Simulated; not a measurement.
# Ti2S4Cs4, PBEsol: a self-consistent calculation at fixed positions

Program: an electronic-structure code (development build), plane waves with its own PAW datasets. The cell is a known structure type with other elements put in, then strained and with its atoms displaced. It was generated, and needn't be a real material.

## Input

Lengths are in Å, energies in eV and positions fractional. Keys for the starting density, mixing and convergence are left out.

```yaml
crystal:
  lattice:
    - [0.005039, 0.035603, 6.624667]
    - [7.512553, 0.010257, 0.005721]
    - [3.763436, 7.10319, -3.271326]
  atoms:
    - { symbol: Ti, position: [0.240709, 0.999702, 0.0121] }
    - { symbol: Ti, position: [0.754849, 0.991986, 0.02247] }
    - { symbol: S, position: [0.891691, 0.308067, 0.794985] }
    - { symbol: S, position: [0.096383, 0.755947, 0.193011] }
    - { symbol: S, position: [0.616305, 0.107915, 0.157757] }
    - { symbol: S, position: [0.388877, 0.884377, 0.836217] }
    - { symbol: Cs, position: [0.137031, 0.180613, 0.273631] }
    - { symbol: Cs, position: [0.843061, 0.775493, 0.720102] }
    - { symbol: Cs, position: [0.336157, 0.503323, 0.694324] }
    - { symbol: Cs, position: [0.672744, 0.530809, 0.313733] }
kpoints:
  mp_grid: { grid: [3, 3, 3], shift: [0.5, 0.5, 0.5] }
magnetization:
  spin_polarized: false
scf:
  occupations: { method: fermi_dirac }
  lower_state_search: "off"
hamiltonian:
  pseudopotentials: { kind: paw }
  xc: pbesol
basis:
  ecutwfc: 420
```

## Result

- Free energy: -30840.3611 eV per cell, -3084.0361 eV per atom (its zero depends on the PAW datasets)
- Energy extrapolated to zero smearing: -30840.2161 eV per cell
- Valence electrons: 84
- k-points at the start of the run: 14
- Spin: not polarised

Electrons near each atom are the smooth valence density's integral over a sphere (radii in Å: Ti 1.40, S 1.32, Cs 1.40). The spheres may overlap, only waves up to 11 Å⁻¹ are summed, and the values aren't ionic charges.

| Atom | Electrons |
|---|---|
| Ti 1 | 10.84 |
| Ti 2 | 11.04 |
| S 3 | 5.22 |
| S 4 | 5.41 |
| S 5 | 5.42 |
| S 6 | 5.23 |
| Cs 7 | 6.70 |
| Cs 8 | 6.69 |
| Cs 9 | 6.69 |
| Cs 10 | 6.69 |

Long-wave Fourier components of the smooth valence density, as its integral over the cell times exp(-iG·r), in electrons:

| h k l | d, Å | Re | Im |
|---|---|---|---|
| 0 0 1 | 7.115 | 22.9 | -1.92 |
| 0 1 1 | 6.651 | 21.4 | -6.31 |
| 0 1 0 | 6.636 | 17.8 | 3.10 |
| 1 0 0 | 6.030 | 2.85 | 1.12 |
| 1 0 -1 | 5.981 | -0.42 | 0.77 |
| 1 1 0 | 4.972 | 1.35 | -2.73 |
| 1 -1 -1 | 4.965 | 0.37 | 2.42 |
| 1 1 1 | 4.095 | -1.12 | -0.80 |
| 1 -1 0 | 4.084 | 1.95 | -1.31 |
| 1 -1 -2 | 4.060 | -5.24 | 0.72 |
| 1 1 -1 | 4.057 | 1.97 | 1.96 |
| 0 1 2 | 4.016 | 22.2 | -5.45 |
| 0 1 -1 | 4.006 | 28.2 | 5.09 |
| 1 0 1 | 3.877 | 1.02 | -1.44 |

This state isn't known to be the ground state.
